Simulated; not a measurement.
# Cu2Ce2Sn2Na4Cd2Pb2, PBE: a self-consistent calculation at fixed positions

Program: an electronic-structure code (development build), plane waves with its own PAW datasets. The cell is a stack of two films. It was generated, and needn't be a real material.

## Input

Lengths are in Å, energies in eV and positions fractional. Keys for the starting density, mixing and convergence are left out.

```yaml
crystal:
  lattice:
    - [4.959011, -0.022555, -0.001842]
    - [2.499037, -4.466254, -0.007029]
    - [-0.006387, 0.024452, 17.258819]
  atoms:
    - { symbol: Cu, position: [0.491309, 0.35964, 0.063464] }
    - { symbol: Cu, position: [0.649702, 0.660776, 0.257078] }
    - { symbol: Ce, position: [0.071735, 0.050989, 0.374936] }
    - { symbol: Ce, position: [0.025035, 0.053403, 0.138605] }
    - { symbol: Sn, position: [0.385987, 0.400808, 0.247379] }
    - { symbol: Sn, position: [0.714341, 0.749986, 0.069134] }
    - { symbol: Na, position: [0.670146, 0.626921, 0.647824] }
    - { symbol: Na, position: [0.964403, 0.975408, 0.928802] }
    - { symbol: Cd, position: [0.554131, 0.691383, 0.464985] }
    - { symbol: Cd, position: [0.887348, 0.049763, 0.732097] }
    - { symbol: Pb, position: [0.893683, 0.047105, 0.525438] }
    - { symbol: Pb, position: [0.19738, 0.356094, 0.797594] }
    - { symbol: Na, position: [0.348428, 0.279211, 0.570215] }
    - { symbol: Na, position: [0.655631, 0.678467, 0.895684] }
kpoints:
  mp_grid: { grid: [4, 4, 1], shift: [0.5, 0.0, 0.0] }
magnetization:
  spin_polarized: false
scf:
  occupations: { method: fermi_dirac }
  lower_state_search: "off"
hamiltonian:
  pseudopotentials: { kind: paw }
  xc: pbe
basis:
  ecutwfc: 420
```

## Result

- Free energy: -84715.9880 eV per cell, -6051.1420 eV per atom (its zero depends on the PAW datasets)
- Energy extrapolated to zero smearing: -84715.7101 eV per cell
- Valence electrons: 194
- k-points at the start of the run: 8
- Spin: not polarised

Electrons near each atom are the smooth valence density's integral over a sphere (radii in Å: Cu 1.40, Ce 1.40, Sn 1.40, Na 1.40, Cd 1.40, Pb 1.40). The spheres may overlap, only waves up to 11 Å⁻¹ are summed, and the values aren't ionic charges.

| Atom | Electrons |
|---|---|
| Cu 1 | 18.35 |
| Cu 2 | 18.41 |
| Ce 3 | 9.40 |
| Ce 4 | 9.35 |
| Sn 5 | 12.31 |
| Sn 6 | 12.35 |
| Na 7 | 8.28 |
| Na 8 | 8.28 |
| Cd 9 | 18.87 |
| Cd 10 | 18.67 |
| Pb 11 | 12.29 |
| Pb 12 | 12.04 |
| Na 13 | 8.46 |
| Na 14 | 8.32 |

Long-wave Fourier components of the smooth valence density, as its integral over the cell times exp(-iG·r), in electrons:

| h k l | d, Å | Re | Im |
|---|---|---|---|
| 0 0 1 | 17.259 | -0.78 | -12.0 |
| 0 0 2 | 8.629 | -1.09 | -14.5 |
| 0 0 3 | 5.753 | -13.3 | -13.1 |
| 0 1 0 | 4.455 | -3.31 | 6.02 |
| 1 1 0 | 4.349 | 18.6 | -11.0 |
| 1 0 0 | 4.317 | -19.5 | 32.7 |
| 0 1 -1 | 4.316 | -23.5 | -26.7 |
| 0 0 4 | 4.315 | 31.6 | -14.8 |
| 0 1 1 | 4.311 | 5.64 | 13.3 |
| 1 1 -1 | 4.220 | 9.96 | 21.9 |
| 1 1 1 | 4.216 | -18.6 | 21.3 |
| 1 0 1 | 4.188 | -1.90 | 32.5 |
| 1 0 -1 | 4.187 | 0.04 | -29.0 |
| 0 1 -2 | 3.963 | 21.3 | 4.73 |

This state isn't known to be the ground state.
